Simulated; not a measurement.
# Li8Mn4O12, a composed functional: a self-consistent calculation at fixed positions

Program: an electronic-structure code (development build), plane waves with its own PAW datasets. The cell is disordered. It was generated, and needn't be a real material.

## Input

Lengths are in Å, energies in eV and positions fractional. Keys for the starting density, mixing and convergence are left out.

```yaml
crystal:
  lattice:
    - [5.335279, -0.169194, -1.247378]
    - [-0.786705, 7.02778, 0.950624]
    - [-0.890834, 0.672629, 6.088425]
  atoms:
    - { symbol: Li, position: [0.078092, 0.590718, 0.072235] }
    - { symbol: Li, position: [0.086304, 0.036764, 0.329697] }
    - { symbol: Li, position: [0.727219, 0.143302, 0.619479] }
    - { symbol: Li, position: [0.399868, 0.121573, 0.793785] }
    - { symbol: Li, position: [0.398933, 0.371527, 0.452137] }
    - { symbol: Li, position: [0.689249, 0.550546, 0.737878] }
    - { symbol: Li, position: [0.040774, 0.352529, 0.849894] }
    - { symbol: Li, position: [0.881931, 0.319337, 0.279882] }
    - { symbol: Mn, position: [0.790466, 0.801185, 0.10781] }
    - { symbol: Mn, position: [0.127846, 0.710868, 0.58454] }
    - { symbol: Mn, position: [0.420409, 0.205085, 0.160841] }
    - { symbol: Mn, position: [0.699953, 0.860518, 0.454992] }
    - { symbol: O, position: [0.034058, 0.016356, 0.637847] }
    - { symbol: O, position: [0.504715, 0.727812, 0.813292] }
    - { symbol: O, position: [0.529588, 0.561602, 0.211648] }
    - { symbol: O, position: [0.717953, 0.090733, 0.116837] }
    - { symbol: O, position: [0.462406, 0.939878, 0.108187] }
    - { symbol: O, position: [0.820722, 0.534259, 0.404068] }
    - { symbol: O, position: [0.388214, 0.744457, 0.009417] }
    - { symbol: O, position: [0.423946, 0.936832, 0.564163] }
    - { symbol: O, position: [0.122104, 0.431992, 0.551321] }
    - { symbol: O, position: [0.002125, 0.061822, 0.964965] }
    - { symbol: O, position: [0.363753, 0.535473, 0.944214] }
    - { symbol: O, position: [0.164671, 0.871568, 0.091889] }
kpoints:
  mp_grid: { grid: [4, 3, 3], shift: [0.0, 0.5, 0.0] }
magnetization:
  spin_polarized: false
scf:
  occupations: { method: fermi_dirac, width: 0.073 }
  lower_state_search: "off"
hamiltonian:
  pseudopotentials: { kind: paw }
  xc: { exchange: { slater: 0.43, rpbe: 0.57 }, correlation: lda }
basis:
  ecutwfc: 420
```

## Result

- Free energy: -23981.6392 eV per cell, -999.2350 eV per atom (its zero depends on the PAW datasets)
- Energy extrapolated to zero smearing: -23981.4442 eV per cell
- Valence electrons: 156
- k-points at the start of the run: 19
- Spin: not polarised

Electrons near each atom are the smooth valence density's integral over a sphere (radii in Å: Li 1.40, Mn 1.40, O 0.95). The spheres may overlap, only waves up to 11 Å⁻¹ are summed, and the values aren't ionic charges.

| Atom | Electrons |
|---|---|
| Li 1 | 3.33 |
| Li 2 | 3.87 |
| Li 3 | 3.34 |
| Li 4 | 3.31 |
| Li 5 | 3.28 |
| Li 6 | 3.01 |
| Li 7 | 3.46 |
| Li 8 | 3.38 |
| Mn 9 | 14.94 |
| Mn 10 | 14.72 |
| Mn 11 | 14.52 |
| Mn 12 | 14.69 |
| O 13 | 5.57 |
| O 14 | 5.70 |
| O 15 | 5.71 |
| O 16 | 5.67 |
| O 17 | 5.80 |
| O 18 | 5.61 |
| O 19 | 5.82 |
| O 20 | 5.60 |
| O 21 | 5.62 |
| O 22 | 5.57 |
| O 23 | 5.71 |
| O 24 | 5.66 |

Long-wave Fourier components of the smooth valence density, as its integral over the cell times exp(-iG·r), in electrons:

| h k l | d, Å | Re | Im |
|---|---|---|---|
| 0 1 0 | 6.878 | 18.3 | 31.1 |
| 0 0 1 | 5.629 | 5.12 | -17.0 |
| 1 0 0 | 5.081 | -9.21 | 0.13 |
| 0 1 1 | 4.887 | 1.22 | -12.2 |
| 1 0 -1 | 4.638 | -32.1 | -17.4 |
| 1 -1 -1 | 4.384 | 22.9 | 12.9 |
| 1 -1 0 | 4.259 | 6.24 | 6.60 |
| 0 1 -1 | 3.967 | 11.6 | 1.84 |
| 1 1 0 | 3.933 | -11.0 | 11.3 |
| 1 1 -1 | 3.467 | 0.90 | -17.6 |
| 0 2 0 | 3.439 | -6.01 | 1.40 |
| 1 0 1 | 3.260 | 0.10 | 7.72 |
| 0 2 1 | 3.254 | -2.01 | -7.98 |
| 1 -2 -1 | 3.164 | 7.78 | -14.5 |

This state isn't known to be the ground state.
